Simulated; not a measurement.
# ZrO5, a composed functional: a self-consistent calculation at fixed positions

Program: an electronic-structure code (development build), plane waves with its own PAW datasets. The system is an isolated atom, molecule or cluster in a periodic box.

## Input

Lengths are in Å, energies in eV and positions fractional. Keys for the starting density, mixing and convergence are left out.

```yaml
crystal:
  lattice:
    - [11.775622, 0.0, 0.0]
    - [0.0, 11.775622, 0.0]
    - [0.0, 0.0, 11.775622]
  atoms:
    - { symbol: Zr, position: [0.5, 0.5, 0.5] }
    - { symbol: O, position: [0.688502148, 0.5, 0.5] }
    - { symbol: O, position: [0.405748926, 0.663247649, 0.5] }
    - { symbol: O, position: [0.405748926, 0.336752351, 0.5] }
    - { symbol: O, position: [0.5, 0.5, 0.688502148] }
    - { symbol: O, position: [0.5, 0.5, 0.311497852] }
kpoints:
  mp_grid: { grid: [1, 1, 1], shift: [0.0, 0.0, 0.0] }
magnetization:
  spin_polarized: false
scf:
  occupations: { method: fermi_dirac }
  lower_state_search: "off"
hamiltonian:
  pseudopotentials: { kind: paw }
  xc: { exchange: b88, correlation: pbe }
basis:
  ecutwfc: 420
```

## Result

- Free energy: -7025.2381 eV per cell, -1170.8730 eV per atom (its zero depends on the PAW datasets)
- Energy extrapolated to zero smearing: -7024.8437 eV per cell
- Valence electrons: 42
- k-points at the start of the run: 1
- Spin: not polarised

Electrons near each atom are the smooth valence density's integral over a sphere (radii in Å: Zr 1.40, O 0.95). The spheres may overlap, only waves up to 11 Å⁻¹ are summed, and the values aren't ionic charges.

| Atom | Electrons |
|---|---|
| Zr 1 | 9.85 |
| O 2 | 5.24 |
| O 3 | 5.24 |
| O 4 | 5.24 |
| O 5 | 5.23 |
| O 6 | 5.23 |

Long-wave Fourier components of the smooth valence density, as its integral over the cell times exp(-iG·r), in electrons:

| h k l | d, Å | Re | Im |
|---|---|---|---|
| 0 0 1 | 11.776 | -33.2 | 0.00 |
| 0 1 0 | 11.776 | -34.9 | 0.00 |
| 1 0 0 | 11.776 | -34.9 | -1.16 |
| 0 1 1 | 8.327 | 26.4 | 0.00 |
| 0 1 -1 | 8.327 | 26.4 | 0.00 |
| 1 0 1 | 8.327 | 26.4 | 1.13 |
| 1 0 -1 | 8.327 | 26.4 | 1.13 |
| 1 1 0 | 8.327 | 29.1 | -2.07 |
| 1 -1 0 | 8.327 | 29.1 | -2.07 |
| 1 1 1 | 6.799 | -21.0 | 2.01 |
| 1 1 -1 | 6.799 | -21.0 | 2.01 |
| 1 -1 1 | 6.799 | -21.0 | 2.01 |
| 1 -1 -1 | 6.799 | -21.0 | 2.01 |
| 0 0 2 | 5.888 | 18.0 | 0.00 |

This state isn't known to be the ground state.
